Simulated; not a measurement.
# Ni4Pd4Dy4, a composed functional: a self-consistent calculation at fixed positions

Program: an electronic-structure code (development build), plane waves with its own PAW datasets. The cell is a known structure type with other elements put in, at an estimated volume. It was generated, and needn't be a real material.

## Input

Lengths are in Å, energies in eV and positions fractional. Keys for the starting density, mixing and convergence are left out.

```yaml
crystal:
  lattice:
    - [6.59735544, 0.0, 0.0]
    - [0.0, 4.19087595, 0.0]
    - [0.0, 0.0, 7.20761505]
  atoms:
    - { symbol: Ni, position: [0.301, 0.25, 0.41] }
    - { symbol: Ni, position: [0.199, 0.75, 0.91] }
    - { symbol: Ni, position: [0.801, 0.25, 0.09] }
    - { symbol: Ni, position: [0.699, 0.75, 0.59] }
    - { symbol: Pd, position: [0.199, 0.25, 0.09] }
    - { symbol: Pd, position: [0.301, 0.75, 0.59] }
    - { symbol: Pd, position: [0.699, 0.25, 0.41] }
    - { symbol: Pd, position: [0.801, 0.75, 0.91] }
    - { symbol: Dy, position: [0.0, 0.25, 0.7] }
    - { symbol: Dy, position: [0.5, 0.75, 0.2] }
    - { symbol: Dy, position: [0.5, 0.25, 0.8] }
    - { symbol: Dy, position: [0.0, 0.75, 0.3] }
kpoints:
  mp_grid: { grid: [3, 4, 3], shift: [0.0, 0.5, 0.0] }
magnetization:
  spin_polarized: false
scf:
  occupations: { method: cold, width: 0.0419 }
  lower_state_search: "off"
hamiltonian:
  pseudopotentials: { kind: paw }
  xc: { exchange: rpw86, correlation: vwn5 }
basis:
  ecutwfc: 420
```

## Result

- Free energy: -94853.5064 eV per cell, -7904.4589 eV per atom (its zero depends on the PAW datasets)
- Energy extrapolated to zero smearing: -94853.4947 eV per cell
- Valence electrons: 224
- k-points at the start of the run: 8
- Spin: not polarised

Electrons near each atom are the smooth valence density's integral over a sphere (radii in Å: Ni 1.38, Pd 1.40, Dy 1.40). The spheres may overlap, only waves up to 11 Å⁻¹ are summed, and the values aren't ionic charges.

| Atom | Electrons |
|---|---|
| Ni 1 | 17.88 |
| Ni 2 | 17.88 |
| Ni 3 | 17.88 |
| Ni 4 | 17.88 |
| Pd 5 | 17.60 |
| Pd 6 | 17.60 |
| Pd 7 | 17.60 |
| Pd 8 | 17.60 |
| Dy 9 | 18.03 |
| Dy 10 | 18.03 |
| Dy 11 | 18.03 |
| Dy 12 | 18.03 |

Long-wave Fourier components of the smooth valence density, as its integral over the cell times exp(-iG·r), in electrons:

| h k l | d, Å | Re | Im |
|---|---|---|---|
| 1 0 1 | 4.867 | 13.0 | 0.00 |
| 1 0 -1 | 4.867 | 13.0 | 0.00 |
| 0 1 1 | 3.623 | -5.97 | 0.00 |
| 0 1 -1 | 3.623 | 5.97 | 0.00 |
| 0 0 2 | 3.604 | 1.62 | 0.00 |
| 2 0 0 | 3.299 | -32.1 | 0.00 |
| 1 1 1 | 3.176 | 5.89 | 0.00 |
| 1 1 -1 | 3.176 | 5.89 | 0.00 |
| 1 -1 1 | 3.176 | -5.89 | 0.00 |
| 1 -1 -1 | 3.176 | -5.89 | 0.00 |
| 1 0 2 | 3.163 | 6.34 | 0.00 |
| 1 0 -2 | 3.163 | -6.34 | 0.00 |
| 2 0 1 | 2.999 | 2.58 | 0.00 |
| 2 0 -1 | 2.999 | -2.58 | 0.00 |

A later search on this cell and these settings reached a state 7.2 meV per atom lower, so the state above isn't the ground state.
